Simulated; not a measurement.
# AuPbNi, PBE: a self-consistent calculation at fixed positions

Program: an electronic-structure code (development build), plane waves with its own PAW datasets. The cell is a known structure type with other elements put in, then strained and with its atoms displaced. It was generated, and needn't be a real material.

## Input

Lengths are in Å, energies in eV and positions fractional. Keys for the starting density, mixing and convergence are left out.

```yaml
crystal:
  lattice:
    - [-0.057792, 3.128874, 2.967432]
    - [2.940975, 0.027217, 2.882423]
    - [3.046531, 3.149421, -0.078339]
  atoms:
    - { symbol: Au, position: [0.466795, 0.519481, 0.569889] }
    - { symbol: Pb, position: [0.021054, 0.958961, 0.055222] }
    - { symbol: Ni, position: [0.236084, 0.26661, 0.237935] }
kpoints:
  mp_grid: { grid: [5, 5, 5], shift: [0.5, 0.0, 0.5] }
magnetization:
  spin_polarized: false
scf:
  occupations: { method: fermi_dirac }
  lower_state_search: "off"
hamiltonian:
  pseudopotentials: { kind: paw }
  xc: pbe
basis:
  ecutwfc: 420
```

## Result

- Free energy: -30894.4864 eV per cell, -10298.1621 eV per atom (its zero depends on the PAW datasets)
- Energy extrapolated to zero smearing: -30894.4616 eV per cell
- Valence electrons: 51
- k-points at the start of the run: 63
- Spin: not polarised

Electrons near each atom are the smooth valence density's integral over a sphere (radii in Å: Au 1.40, Pb 1.40, Ni 1.38). The spheres may overlap, only waves up to 11 Å⁻¹ are summed, and the values aren't ionic charges.

| Atom | Electrons |
|---|---|
| Au 1 | 17.98 |
| Pb 2 | 12.24 |
| Ni 3 | 18.00 |

Long-wave Fourier components of the smooth valence density, as its integral over the cell times exp(-iG·r), in electrons:

| h k l | d, Å | Re | Im |
|---|---|---|---|
| 0 0 1 | 3.585 | -2.72 | -11.9 |
| 1 0 0 | 3.554 | -3.10 | -18.5 |
| 1 1 1 | 3.458 | -4.84 | 17.1 |
| 0 1 0 | 3.418 | -6.25 | -10.6 |
| 1 0 1 | 3.125 | 4.98 | -8.65 |
| 0 1 1 | 3.019 | 3.74 | -6.58 |
| 1 1 0 | 2.961 | 5.26 | 2.16 |
| 1 1 2 | 2.188 | 21.0 | -6.92 |
| 1 0 -1 | 2.174 | 22.4 | 6.04 |
| 1 -1 0 | 2.155 | 22.9 | 2.88 |
| 2 1 1 | 2.152 | 23.4 | -1.18 |
| 0 1 -1 | 2.146 | 22.3 | 3.18 |
| 1 2 1 | 2.058 | 21.7 | -3.71 |
| 1 0 2 | 1.886 | -4.80 | 10.8 |

This state isn't known to be the ground state.
